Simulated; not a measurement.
# P2Al6, a composed functional: a self-consistent calculation at fixed positions

Program: an electronic-structure code (development build), plane waves with its own PAW datasets. The cell is a known structure type with other elements put in, at an estimated volume. It was generated, and needn't be a real material.

## Input

Lengths are in Å, energies in eV and positions fractional. Keys for the starting density, mixing and convergence are left out.

```yaml
crystal:
  lattice:
    - [4.492896, 0.0, 0.0]
    - [-2.246448, 3.890965, 0.0]
    - [0.0, 0.0, 7.936547]
  atoms:
    - { symbol: P, position: [0.3333, 0.6667, 0.25] }
    - { symbol: P, position: [0.6666, 0.3333, 0.75] }
    - { symbol: Al, position: [0.0, 0.0, 0.25] }
    - { symbol: Al, position: [0.0, 0.0, 0.75] }
    - { symbol: Al, position: [0.3333, 0.6667, 0.583] }
    - { symbol: Al, position: [0.6666, 0.3333, 0.083] }
    - { symbol: Al, position: [0.3333, 0.6667, 0.917] }
    - { symbol: Al, position: [0.6667, 0.3334, 0.417] }
kpoints:
  mp_grid: { grid: [3, 3, 1], shift: [0, 0, 0] }
magnetization:
  spin_polarized: false
scf:
  occupations: { method: gaussian, width: 0.035 }
hamiltonian:
  pseudopotentials: { kind: paw }
  xc:
    exchange: pbe
    correlation: pbe
    exx: { coeff: 0.337, omega: 0.318 }
basis:
  ecutwfc: 420
```

## Result

The hybrid ran on the mesh above. Its free energy and density were then corrected to a 5×5×3 mesh, by adding the change that a PBE run showed between the two meshes.

- Free energy: -4738.0946 eV per cell, -592.2618 eV per atom (its zero depends on the PAW datasets)
- Valence electrons: 28
- k-points at the start of the run: 5
- Spin: not polarised

Electrons near each atom are the smooth valence density's integral over a sphere (radii in Å: P 1.39, Al 1.40). The spheres may overlap, only waves up to 11 Å⁻¹ are summed, and the values aren't ionic charges.

| Atom | Electrons |
|---|---|
| P 1 | 4.53 |
| P 2 | 4.53 |
| Al 3 | 2.04 |
| Al 4 | 2.04 |
| Al 5 | 2.03 |
| Al 6 | 2.03 |
| Al 7 | 2.03 |
| Al 8 | 2.03 |

Long-wave Fourier components of the smooth valence density, as its integral over the cell times exp(-iG·r), in electrons:

| h k l | d, Å | Re | Im |
|---|---|---|---|
| 0 0 2 | 3.968 | -5.56 | 0.00 |
| 0 1 0 | 3.891 | -2.74 | 0.00 |
| 1 0 0 | 3.891 | -2.75 | 0.00 |
| 1 -1 0 | 3.891 | -2.75 | 0.00 |
| 0 1 1 | 3.494 | 2.59 | 0.00 |
| 0 1 -1 | 3.494 | -2.59 | 0.00 |
| 1 0 1 | 3.494 | -2.58 | 0.00 |
| 1 0 -1 | 3.494 | 2.58 | 0.00 |
| 1 -1 1 | 3.494 | 2.58 | 0.00 |
| 1 -1 -1 | 3.494 | -2.58 | 0.00 |
| 0 1 2 | 2.778 | 0.59 | 0.00 |
| 0 1 -2 | 2.778 | 0.59 | 0.00 |
| 1 0 2 | 2.778 | 0.58 | 0.00 |
| 1 0 -2 | 2.778 | 0.58 | 0.00 |

This state isn't known to be the ground state.
